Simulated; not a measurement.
# Fe4Sb4S4, r2SCAN: a self-consistent calculation at fixed positions

Program: an electronic-structure code (development build), plane waves with its own PAW datasets. The cell is disordered. It was generated, and needn't be a real material.

## Input

Lengths are in Å, energies in eV and positions fractional. Keys for the starting density, mixing and convergence are left out.

```yaml
crystal:
  lattice:
    - [7.288509, -1.393957, 1.441089]
    - [0.464971, 4.793336, 0.092744]
    - [0.013111, -1.629152, 5.629875]
  atoms:
    - { symbol: Fe, position: [0.269297, 0.25134, 0.329031] }
    - { symbol: Fe, position: [0.799073, 0.589094, 0.493589] }
    - { symbol: Fe, position: [0.677047, 0.797265, 0.028675] }
    - { symbol: Fe, position: [0.966906, 0.071189, 0.646156] }
    - { symbol: Sb, position: [0.306827, 0.800905, 0.52586] }
    - { symbol: Sb, position: [0.637186, 0.075296, 0.50255] }
    - { symbol: Sb, position: [0.956403, 0.119104, 0.175941] }
    - { symbol: Sb, position: [0.21273, 0.721098, 0.092903] }
    - { symbol: S, position: [0.481775, 0.553411, 0.732949] }
    - { symbol: S, position: [0.455718, 0.048083, 0.915343] }
    - { symbol: S, position: [0.595495, 0.384529, 0.214064] }
    - { symbol: S, position: [0.220074, 0.242772, 0.838206] }
kpoints:
  mp_grid: { grid: [3, 4, 3], shift: [0.5, 0.5, 0.0] }
magnetization:
  spin_polarized: false
scf:
  occupations: { method: fermi_dirac, width: 0.0802 }
  lower_state_search: "off"
hamiltonian:
  pseudopotentials: { kind: paw }
  xc: r2scan
basis:
  ecutwfc: 500
```

## Result

- Free energy: -47546.4291 eV per cell, -3962.2024 eV per atom (its zero depends on the PAW datasets)
- Energy extrapolated to zero smearing: -47546.2735 eV per cell
- Valence electrons: 148
- k-points at the start of the run: 18
- Spin: not polarised

Electrons near each atom are the smooth valence density's integral over a sphere (radii in Å: Fe 1.40, Sb 1.40, S 1.32). The spheres may overlap, only waves up to 11 Å⁻¹ are summed, and the values aren't ionic charges.

| Atom | Electrons |
|---|---|
| Fe 1 | 15.76 |
| Fe 2 | 15.58 |
| Fe 3 | 15.52 |
| Fe 4 | 15.42 |
| Sb 5 | 13.42 |
| Sb 6 | 13.43 |
| Sb 7 | 13.30 |
| Sb 8 | 13.43 |
| S 9 | 5.69 |
| S 10 | 5.79 |
| S 11 | 5.45 |
| S 12 | 5.79 |

Long-wave Fourier components of the smooth valence density, as its integral over the cell times exp(-iG·r), in electrons:

| h k l | d, Å | Re | Im |
|---|---|---|---|
| 1 0 0 | 7.342 | -0.02 | -0.01 |
| 0 0 1 | 5.521 | -17.6 | -13.7 |
| 1 0 1 | 4.976 | -8.42 | -6.62 |
| 0 1 0 | 4.652 | 22.2 | 3.18 |
| 0 1 -1 | 4.085 | 6.39 | 6.77 |
| 1 0 -1 | 4.005 | 4.33 | -3.46 |
| 1 -1 0 | 3.979 | 15.1 | 12.4 |
| 1 -1 1 | 3.896 | 3.52 | 11.9 |
| 1 1 0 | 3.882 | 1.96 | -9.80 |
| 2 0 0 | 3.671 | -24.2 | 0.81 |
| 2 0 1 | 3.429 | 2.49 | -0.93 |
| 1 1 -1 | 3.314 | -5.22 | -2.46 |
| 0 1 1 | 3.192 | -6.32 | 15.8 |
| 1 1 1 | 3.053 | 1.79 | 11.8 |

This state isn't known to be the ground state.
